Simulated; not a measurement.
# Co2Si2Dy, r2SCAN: a self-consistent calculation at fixed positions

Program: an electronic-structure code (development build), plane waves with its own PAW datasets. The cell is a known structure type with other elements put in, at an estimated volume. It was generated, and needn't be a real material.

## Input

Lengths are in Å, energies in eV and positions fractional. Keys for the starting density, mixing and convergence are left out.

```yaml
crystal:
  lattice:
    - [0.0, 3.8643894, 0.0]
    - [3.8643894, 0.0, 0.0]
    - [1.93219421, 1.93219421, -4.74616414]
  atoms:
    - { symbol: Co, position: [0.75, 0.25, 0.5] }
    - { symbol: Co, position: [0.25, 0.75, 0.5] }
    - { symbol: Si, position: [0.375, 0.375, 0.25] }
    - { symbol: Si, position: [0.625, 0.625, 0.75] }
    - { symbol: Dy, position: [0.0, 0.0, 0.0] }
kpoints:
  mp_grid: { grid: [5, 5, 4], shift: [0.5, 0.5, 0.5] }
magnetization:
  spin_polarized: false
scf:
  occupations: { method: fermi_dirac }
  lower_state_search: standard
hamiltonian:
  pseudopotentials: { kind: paw }
  xc: r2scan
basis:
  ecutwfc: 500
```

## Result

- Free energy: -22158.2468 eV per cell, -4431.6494 eV per atom (its zero depends on the PAW datasets)
- Energy extrapolated to zero smearing: -22158.1001 eV per cell
- Valence electrons: 62
- k-points at the start of the run: 50 (the crystal's symmetry wasn't imposed)
- Spin: not polarised

Electrons near each atom are the smooth valence density's integral over a sphere (radii in Å: Co 1.39, Si 1.40, Dy 1.40). The spheres may overlap, only waves up to 11 Å⁻¹ are summed, and the values aren't ionic charges.

| Atom | Electrons |
|---|---|
| Co 1 | 17.24 |
| Co 2 | 17.24 |
| Si 3 | 3.96 |
| Si 4 | 3.96 |
| Dy 5 | 17.97 |

Long-wave Fourier components of the smooth valence density, as its integral over the cell times exp(-iG·r), in electrons:

| h k l | d, Å | Re | Im |
|---|---|---|---|
| 0 0 1 | 4.746 | -13.8 | 0.00 |
| 0 1 0 | 3.579 | 11.8 | 0.00 |
| 1 0 0 | 3.579 | 11.8 | 0.00 |
| 0 1 1 | 3.579 | 11.8 | 0.00 |
| 1 0 1 | 3.579 | 11.8 | 0.00 |
| 1 -1 0 | 2.732 | -10.7 | 0.00 |
| 1 1 1 | 2.732 | -10.7 | 0.00 |
| 0 1 -1 | 2.448 | 11.4 | 0.00 |
| 1 0 -1 | 2.448 | 11.4 | 0.00 |
| 0 1 2 | 2.448 | 11.4 | 0.00 |
| 1 0 2 | 2.448 | 11.4 | 0.00 |
| 0 0 2 | 2.373 | 31.3 | 0.00 |
| 1 1 0 | 2.368 | 32.1 | 0.00 |
| 1 -1 1 | 2.368 | 32.1 | 0.00 |

This state isn't known to be the ground state.
